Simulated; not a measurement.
# BrI2NLi5, HSE06: a self-consistent calculation at fixed positions

Program: an electronic-structure code (development build), plane waves with its own PAW datasets. The cell is a crystal's, with a point defect. It was generated, and needn't be a real material.

## Input

Lengths are in Å, energies in eV and positions fractional. Keys for the starting density, mixing and convergence are left out.

```yaml
crystal:
  lattice:
    - [-0.04737, 4.598206, 4.614983]
    - [4.581342, -0.031154, 4.598767]
    - [4.601197, 4.601845, -0.051009]
  atoms:
    - { symbol: Br, position: [0.994137, 0.02221, 0.992629] }
    - { symbol: I, position: [0.754205, 0.759652, 0.746469] }
    - { symbol: I, position: [0.243942, 0.251683, 0.257497] }
    - { symbol: "N", position: [0.498154, 0.492418, 0.514615] }
    - { symbol: Li, position: [0.678195, 0.309038, 0.315102] }
    - { symbol: Li, position: [0.301375, 0.68924, 0.327166] }
    - { symbol: Li, position: [0.311395, 0.679072, 0.686986] }
    - { symbol: Li, position: [0.689327, 0.689401, 0.318848] }
    - { symbol: Li, position: [0.319669, 0.309539, 0.696246] }
kpoints:
  mp_grid: { grid: [2, 2, 2], shift: [0, 0, 0] }
magnetization:
  spin_polarized: false
scf:
  occupations: { method: fermi_dirac }
hamiltonian:
  pseudopotentials: { kind: paw }
  xc: hse06
basis:
  ecutwfc: 420
```

## Result

The hybrid ran on the mesh above. Its free energy and density were then corrected to a 4×4×4 mesh, by adding the change that a PBE run showed between the two meshes.

- Free energy: -19233.3036 eV per cell, -2137.0337 eV per atom (its zero depends on the PAW datasets)
- Valence electrons: 61
- k-points at the start of the run: 8
- Spin: not polarised

Electrons near each atom are the smooth valence density's integral over a sphere (radii in Å: Br 1.40, I 1.40, N 1.02, Li 1.40). The spheres may overlap, only waves up to 11 Å⁻¹ are summed, and the values aren't ionic charges.

| Atom | Electrons |
|---|---|
| Br 1 | 6.09 |
| I 2 | 15.09 |
| I 3 | 15.09 |
| N 4 | 4.92 |
| Li 5 | 3.23 |
| Li 6 | 3.13 |
| Li 7 | 3.57 |
| Li 8 | 3.12 |
| Li 9 | 3.52 |

Long-wave Fourier components of the smooth valence density, as its integral over the cell times exp(-iG·r), in electrons:

| h k l | d, Å | Re | Im |
|---|---|---|---|
| 0 0 1 | 5.364 | -5.06 | -1.23 |
| 1 0 0 | 5.359 | -2.99 | -2.06 |
| 0 1 0 | 5.334 | -3.19 | 1.03 |
| 1 1 1 | 5.286 | -4.63 | -2.21 |
| 1 1 0 | 4.632 | -13.7 | 1.10 |
| 1 0 1 | 4.615 | -9.94 | 1.63 |
| 0 1 1 | 4.614 | -13.6 | 0.09 |
| 1 0 -1 | 3.293 | 25.7 | 0.93 |
| 0 1 -1 | 3.282 | 28.9 | -2.03 |
| 1 -1 0 | 3.273 | 28.8 | 2.51 |
| 2 1 1 | 3.257 | 28.7 | 1.02 |
| 1 1 2 | 3.253 | 28.8 | -0.78 |
| 1 2 1 | 3.245 | 25.2 | -2.44 |
| 1 1 -1 | 2.807 | 1.82 | 0.59 |

This state isn't known to be the ground state.
